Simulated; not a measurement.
# Cd4Pd4Ca4, LDA: a self-consistent calculation at fixed positions

Program: an electronic-structure code (development build), plane waves with its own PAW datasets. The cell is a known structure type with other elements put in, then strained and with its atoms displaced. It was generated, and needn't be a real material.

## Input

Lengths are in Å, energies in eV and positions fractional. Keys for the starting density, mixing and convergence are left out.

```yaml
crystal:
  lattice:
    - [7.206289, 0.157441, 0.05341]
    - [0.092831, 4.336704, -0.04783]
    - [0.061845, -0.093931, 8.692883]
  atoms:
    - { symbol: Cd, position: [0.13734, 0.254145, 0.064221] }
    - { symbol: Cd, position: [0.391534, 0.744157, 0.559817] }
    - { symbol: Cd, position: [0.64027, 0.278854, 0.449836] }
    - { symbol: Cd, position: [0.840386, 0.739319, 0.941407] }
    - { symbol: Pd, position: [0.255168, 0.248397, 0.375492] }
    - { symbol: Pd, position: [0.22806, 0.746095, 0.883702] }
    - { symbol: Pd, position: [0.775204, 0.237641, 0.129018] }
    - { symbol: Pd, position: [0.744959, 0.729885, 0.63135] }
    - { symbol: Ca, position: [0.059179, 0.229384, 0.674504] }
    - { symbol: Ca, position: [0.452389, 0.764841, 0.185939] }
    - { symbol: Ca, position: [0.522343, 0.273666, 0.810443] }
    - { symbol: Ca, position: [0.971133, 0.750636, 0.324592] }
kpoints:
  mp_grid: { grid: [3, 4, 2], shift: [0.0, 0.0, 0.0] }
magnetization:
  spin_polarized: false
scf:
  occupations: { method: fermi_dirac }
  lower_state_search: "off"
hamiltonian:
  pseudopotentials: { kind: paw }
  xc: lda
basis:
  ecutwfc: 420
```

## Result

- Free energy: -66946.9723 eV per cell, -5578.9144 eV per atom (its zero depends on the PAW datasets)
- Energy extrapolated to zero smearing: -66946.8940 eV per cell
- Valence electrons: 192
- k-points at the start of the run: 14
- Spin: not polarised

Electrons near each atom are the smooth valence density's integral over a sphere (radii in Å: Cd 1.40, Pd 1.40, Ca 1.40). The spheres may overlap, only waves up to 11 Å⁻¹ are summed, and the values aren't ionic charges.

| Atom | Electrons |
|---|---|
| Cd 1 | 18.88 |
| Cd 2 | 18.89 |
| Cd 3 | 18.86 |
| Cd 4 | 18.83 |
| Pd 5 | 17.28 |
| Pd 6 | 17.27 |
| Pd 7 | 17.27 |
| Pd 8 | 17.32 |
| Ca 9 | 8.45 |
| Ca 10 | 8.44 |
| Ca 11 | 8.46 |
| Ca 12 | 8.46 |

Long-wave Fourier components of the smooth valence density, as its integral over the cell times exp(-iG·r), in electrons:

| h k l | d, Å | Re | Im |
|---|---|---|---|
| 0 0 1 | 8.691 | -1.08 | 0.05 |
| 1 0 0 | 7.201 | -0.57 | 1.15 |
| 1 0 1 | 5.587 | 31.1 | -5.04 |
| 1 0 -1 | 5.504 | 36.2 | 2.43 |
| 0 0 2 | 4.345 | 29.4 | -2.64 |
| 0 1 0 | 4.333 | -5.40 | 0.25 |
| 0 1 -1 | 3.913 | 39.9 | 4.47 |
| 0 1 1 | 3.844 | -33.8 | -0.97 |
| 1 1 0 | 3.786 | -1.43 | -7.22 |
| 1 0 2 | 3.746 | 16.5 | 2.79 |
| 1 0 -2 | 3.696 | -19.8 | 1.35 |
| 1 -1 0 | 3.643 | 6.79 | 0.29 |
| 2 0 0 | 3.600 | -38.1 | -0.95 |
| 1 1 -1 | 3.486 | -4.52 | 4.97 |

This state isn't known to be the ground state.
